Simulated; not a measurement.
# CsCrP2S6, a composed functional: a self-consistent calculation at fixed positions

Program: an electronic-structure code (development build), plane waves with its own PAW datasets. The cell is a crystal's, with a point defect. It was generated, and needn't be a real material.

## Input

Lengths are in Å, energies in eV and positions fractional. Keys for the starting density, mixing and convergence are left out.

```yaml
crystal:
  lattice:
    - [4.063112, 4.61872, 0.345332]
    - [4.326785, -4.855893, 0.197158]
    - [0.446365, -0.128435, -6.683706]
  atoms:
    - { symbol: Cs, position: [0.891746, 0.100295, 0.973729] }
    - { symbol: Cr, position: [0.501418, 0.498295, 0.486287] }
    - { symbol: P, position: [0.928594, 0.670968, 0.575545] }
    - { symbol: P, position: [0.311661, 0.055886, 0.412701] }
    - { symbol: S, position: [0.367786, 0.327599, 0.217296] }
    - { symbol: S, position: [0.82226, 0.496775, 0.335048] }
    - { symbol: S, position: [0.51335, 0.146071, 0.641801] }
    - { symbol: S, position: [0.149801, 0.534299, 0.725452] }
    - { symbol: S, position: [0.470866, 0.846649, 0.299516] }
    - { symbol: S, position: [0.034684, 0.004995, 0.506315] }
kpoints:
  mp_grid: { grid: [3, 3, 3], shift: [0.5, 0.0, 0.5] }
magnetization:
  spin_polarized: false
scf:
  occupations: { method: fermi_dirac, width: 0.0242 }
  lower_state_search: "off"
hamiltonian:
  pseudopotentials: { kind: paw }
  xc: { exchange: { pbe: 0.2, rpbe: 0.8 }, correlation: lyp }
basis:
  ecutwfc: 420
```

## Result

- Free energy: -16011.6136 eV per cell, -1601.1614 eV per atom (its zero depends on the PAW datasets)
- Energy extrapolated to zero smearing: -16011.5963 eV per cell
- Valence electrons: 69
- k-points at the start of the run: 14
- Spin: not polarised

Electrons near each atom are the smooth valence density's integral over a sphere (radii in Å: Cs 1.40, Cr 1.40, P 1.39, S 1.32). The spheres may overlap, only waves up to 11 Å⁻¹ are summed, and the values aren't ionic charges.

| Atom | Electrons |
|---|---|
| Cs 1 | 6.70 |
| Cr 2 | 13.35 |
| P 3 | 5.20 |
| P 4 | 6.12 |
| S 5 | 5.42 |
| S 6 | 5.51 |
| S 7 | 5.54 |
| S 8 | 5.51 |
| S 9 | 5.56 |
| S 10 | 5.82 |

Long-wave Fourier components of the smooth valence density, as its integral over the cell times exp(-iG·r), in electrons:

| h k l | d, Å | Re | Im |
|---|---|---|---|
| 0 0 1 | 6.695 | -24.9 | -5.20 |
| 0 1 0 | 6.458 | -6.67 | -5.53 |
| 1 0 0 | 6.116 | -8.60 | -2.37 |
| 1 -1 0 | 4.729 | 9.78 | -4.21 |
| 0 1 1 | 4.708 | 10.5 | -3.32 |
| 0 1 -1 | 4.590 | 10.3 | -4.96 |
| 1 0 -1 | 4.568 | 12.0 | -4.90 |
| 1 0 1 | 4.464 | 11.9 | 11.0 |
| 1 1 0 | 4.199 | 7.09 | 2.39 |
| 1 -1 -1 | 3.931 | -6.37 | 16.8 |
| 1 -1 1 | 3.798 | -10.9 | 6.73 |
| 1 1 1 | 3.558 | -13.4 | 2.73 |
| 1 1 -1 | 3.556 | 4.79 | 1.52 |
| 0 0 2 | 3.348 | 7.98 | 2.14 |

This state isn't known to be the ground state.
